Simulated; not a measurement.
# La8N8, PBE: a self-consistent calculation at fixed positions

Program: an electronic-structure code (development build), plane waves with its own PAW datasets. The cell is disordered. It was generated, and needn't be a real material.

## Input

Lengths are in Å, energies in eV and positions fractional. Keys for the starting density, mixing and convergence are left out.

```yaml
crystal:
  lattice:
    - [5.754076, -0.054859, -0.565246]
    - [0.224659, 7.344436, 0.133188]
    - [0.085448, 0.941229, 7.123444]
  atoms:
    - { symbol: La, position: [0.511227, 0.94025, 0.231505] }
    - { symbol: La, position: [0.602866, 0.8798, 0.807511] }
    - { symbol: La, position: [0.777923, 0.309671, 0.090485] }
    - { symbol: La, position: [0.106511, 0.050206, 0.892125] }
    - { symbol: La, position: [0.982703, 0.880917, 0.505532] }
    - { symbol: La, position: [0.35002, 0.202718, 0.513855] }
    - { symbol: La, position: [0.319496, 0.540044, 0.182298] }
    - { symbol: La, position: [0.288654, 0.538081, 0.737141] }
    - { symbol: "N", position: [0.125744, 0.114789, 0.22204] }
    - { symbol: "N", position: [0.649602, 0.394339, 0.64903] }
    - { symbol: "N", position: [0.69956, 0.638585, 0.079757] }
    - { symbol: "N", position: [0.118408, 0.83069, 0.203435] }
    - { symbol: "N", position: [0.86815, 0.245575, 0.614653] }
    - { symbol: "N", position: [0.970038, 0.365994, 0.417566] }
    - { symbol: "N", position: [0.861442, 0.529675, 0.726195] }
    - { symbol: "N", position: [0.853707, 0.827005, 0.102171] }
kpoints:
  mp_grid: { grid: [3, 3, 3], shift: [0.0, 0.5, 0.5] }
magnetization:
  spin_polarized: false
scf:
  occupations: { method: fermi_dirac }
  lower_state_search: "off"
hamiltonian:
  pseudopotentials: { kind: paw }
  xc: pbe
basis:
  ecutwfc: 420
```

## Result

- Free energy: -53066.6835 eV per cell, -3316.6677 eV per atom (its zero depends on the PAW datasets)
- Energy extrapolated to zero smearing: -53066.4743 eV per cell
- Valence electrons: 128
- k-points at the start of the run: 14
- Spin: not polarised

Electrons near each atom are the smooth valence density's integral over a sphere (radii in Å: La 1.40, N 1.02). The spheres may overlap, only waves up to 11 Å⁻¹ are summed, and the values aren't ionic charges.

| Atom | Electrons |
|---|---|
| La 1 | 8.54 |
| La 2 | 8.52 |
| La 3 | 8.36 |
| La 4 | 8.52 |
| La 5 | 8.42 |
| La 6 | 8.55 |
| La 7 | 8.41 |
| La 8 | 8.41 |
| N 9 | 4.70 |
| N 10 | 4.68 |
| N 11 | 4.76 |
| N 12 | 4.83 |
| N 13 | 4.63 |
| N 14 | 4.60 |
| N 15 | 4.58 |
| N 16 | 4.83 |

Long-wave Fourier components of the smooth valence density, as its integral over the cell times exp(-iG·r), in electrons:

| h k l | d, Å | Re | Im |
|---|---|---|---|
| 0 1 0 | 7.263 | 5.75 | -1.26 |
| 0 0 1 | 7.076 | 2.80 | -2.87 |
| 1 0 0 | 5.757 | 6.69 | 0.23 |
| 0 1 1 | 5.502 | 4.48 | 4.71 |
| 0 1 -1 | 4.723 | -1.66 | 17.9 |
| 1 0 -1 | 4.677 | 1.12 | 7.13 |
| 1 1 0 | 4.585 | 3.64 | -6.61 |
| 1 -1 0 | 4.442 | 5.88 | 0.59 |
| 1 0 1 | 4.281 | -8.75 | 4.46 |
| 1 -1 -1 | 4.071 | 4.06 | 4.72 |
| 1 1 1 | 3.890 | 2.64 | -6.77 |
| 1 1 -1 | 3.807 | 2.88 | -5.55 |
| 0 2 0 | 3.631 | 6.07 | 11.4 |
| 0 0 2 | 3.538 | -9.78 | -18.4 |

This state isn't known to be the ground state.
